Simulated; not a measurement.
# Al2F6, r2SCAN: a self-consistent calculation at fixed positions

Program: an electronic-structure code (development build), plane waves with its own PAW datasets. The cell is strained, with displaced atoms. It was generated, and needn't be a real material.

## Input

Lengths are in Å, energies in eV and positions fractional. Keys for the starting density, mixing and convergence are left out.

```yaml
crystal:
  lattice:
    - [2.503877, 4.284221, -0.086258]
    - [-2.486682, 4.274293, -0.016847]
    - [-0.064205, -2.902985, 4.17392]
  atoms:
    - { symbol: Al, position: [0.999842, 0.003936, 0.99665] }
    - { symbol: F, position: [0.177944, 0.315137, 0.24603] }
    - { symbol: F, position: [0.750321, 0.170688, 0.242315] }
    - { symbol: F, position: [0.317139, 0.750557, 0.259549] }
    - { symbol: F, position: [0.828565, 0.684983, 0.759338] }
    - { symbol: F, position: [0.247185, 0.8274, 0.725022] }
    - { symbol: F, position: [0.663696, 0.261702, 0.736446] }
    - { symbol: Al, position: [0.498067, 0.50429, 0.509388] }
kpoints:
  mp_grid: { grid: [5, 5, 4], shift: [0.5, 0.5, 0.5] }
magnetization:
  spin_polarized: false
scf:
  occupations: { method: fermi_dirac }
  lower_state_search: "off"
hamiltonian:
  pseudopotentials: { kind: paw }
  xc: r2scan
basis:
  ecutwfc: 500
```

## Result

- Free energy: -5952.5614 eV per cell, -744.0702 eV per atom (its zero depends on the PAW datasets)
- Energy extrapolated to zero smearing: -5952.5614 eV per cell
- Valence electrons: 48
- k-points at the start of the run: 50
- Spin: not polarised

Electrons near each atom are the smooth valence density's integral over a sphere (radii in Å: Al 1.40, F 0.96). The spheres may overlap, only waves up to 11 Å⁻¹ are summed, and the values aren't ionic charges.

| Atom | Electrons |
|---|---|
| Al 1 | 4.43 |
| F 2 | 6.87 |
| F 3 | 6.83 |
| F 4 | 6.86 |
| F 5 | 6.87 |
| F 6 | 6.85 |
| F 7 | 6.88 |
| Al 8 | 5.04 |

Long-wave Fourier components of the smooth valence density, as the integral over the cell of the density times exp(-iG·r), in electrons:

| h k l | d, Å | Re | Im |
|---|---|---|---|
| 0 0 1 | 4.137 | -1.07 | -0.05 |
| 0 1 0 | 4.081 | 0.50 | 0.07 |
| 1 1 -1 | 4.075 | -1.53 | 0.56 |
| 1 0 0 | 4.032 | 0.01 | -0.47 |
| 1 0 -1 | 3.606 | 11.2 | 1.68 |
| 0 1 -1 | 3.517 | 10.2 | -0.19 |
| 1 1 0 | 3.483 | 10.5 | 0.60 |
| 1 1 -2 | 2.541 | -7.47 | 1.80 |
| 0 1 1 | 2.531 | -8.10 | -1.13 |
| 1 -1 0 | 2.494 | -10.7 | -0.96 |
| 2 1 -1 | 2.480 | -10.4 | 1.38 |
| 1 0 1 | 2.477 | -6.94 | 0.77 |
| 1 2 -1 | 2.472 | -13.1 | -0.09 |
| 1 0 -2 | 2.187 | 0.42 | -0.12 |

This state isn't known to be the ground state.
